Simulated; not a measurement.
# Ba2YO6Re, a composed functional: a self-consistent calculation at fixed positions

Program: an electronic-structure code (development build), plane waves with its own PAW datasets. The cell is a slab in vacuum. It was generated, and needn't be a real material.

## Input

Lengths are in Å, energies in eV and positions fractional. Keys for the starting density, mixing and convergence are left out.

```yaml
crystal:
  lattice:
    - [5.874579, 0.0, 0.0]
    - [-3.007553, -5.098196, 0.0]
    - [0.0, 0.0, 20.74178304]
  atoms:
    - { symbol: Ba, position: [0.724523, 0.289916, 0.41478007] }
    - { symbol: Ba, position: [0.036846, 0.972236, 0.52634778] }
    - { symbol: "Y", position: [0.360063, 0.64482, 0.47326268] }
    - { symbol: O, position: [0.017752, 0.468379, 0.53145129] }
    - { symbol: O, position: [0.208019, 0.800182, 0.40980084] }
    - { symbol: O, position: [0.704345, 0.807614, 0.41227375] }
    - { symbol: O, position: [0.520227, 0.439308, 0.52999467] }
    - { symbol: O, position: [0.228498, 0.312856, 0.41287778] }
    - { symbol: O, position: [0.561438, 0.986004, 0.52466999] }
    - { symbol: Re, position: [0.677198, 0.272306, 0.59019917] }
kpoints:
  mp_grid: { grid: [4, 4, 1], shift: [0.0, 0.5, 0.0] }
magnetization:
  spin_polarized: false
scf:
  occupations: { method: fermi_dirac, width: 0.0406 }
  lower_state_search: "off"
hamiltonian:
  pseudopotentials: { kind: paw }
  xc:
    exchange: { pbe: { weight: 1.0, kappa: 0.721, mu: 0.2574 } }
    correlation: { pbe: { weight: 1.0, beta: 0.0307 } }
efield:
  axis: 3
  dipole_correction: true
  amplitude: -0.064
basis:
  ecutwfc: 420
```

## Result

- Free energy: -30273.9710 eV per cell, -3027.3971 eV per atom (its zero depends on the PAW datasets)
- Energy extrapolated to zero smearing: -30273.8948 eV per cell
- Valence electrons: 82
- k-points at the start of the run: 8
- Spin: not polarised

Electrons near each atom are the smooth valence density's integral over a sphere (radii in Å: Ba 1.40, Y 1.40, O 0.95, Re 1.40). The spheres may overlap, only waves up to 11 Å⁻¹ are summed, and the values aren't ionic charges.

| Atom | Electrons |
|---|---|
| Ba 1 | 7.34 |
| Ba 2 | 7.36 |
| Y 3 | 9.66 |
| O 4 | 5.62 |
| O 5 | 5.50 |
| O 6 | 5.46 |
| O 7 | 5.58 |
| O 8 | 5.47 |
| O 9 | 5.69 |
| Re 10 | 13.41 |

Long-wave Fourier components of the smooth valence density, as its integral over the cell times exp(-iG·r), in electrons:

| h k l | d, Å | Re | Im |
|---|---|---|---|
| 0 0 1 | 20.742 | -73.9 | -3.57 |
| 0 0 2 | 10.371 | 52.7 | 5.38 |
| 0 0 3 | 6.914 | -26.1 | -4.19 |
| 0 0 4 | 5.185 | 2.83 | -0.10 |
| 1 -1 0 | 5.120 | -12.2 | 0.87 |
| 0 1 0 | 5.098 | -5.36 | -7.61 |
| 1 0 0 | 5.060 | -9.55 | 5.59 |
| 1 -1 1 | 4.971 | 15.6 | -6.05 |
| 1 -1 -1 | 4.971 | 5.08 | 2.57 |
| 0 1 1 | 4.951 | 12.5 | 5.39 |
| 0 1 -1 | 4.951 | -2.44 | 6.09 |
| 1 0 1 | 4.916 | 2.07 | -5.55 |
| 1 0 -1 | 4.916 | 15.1 | -2.41 |
| 1 -1 2 | 4.591 | -14.7 | 10.9 |

This state isn't known to be the ground state.
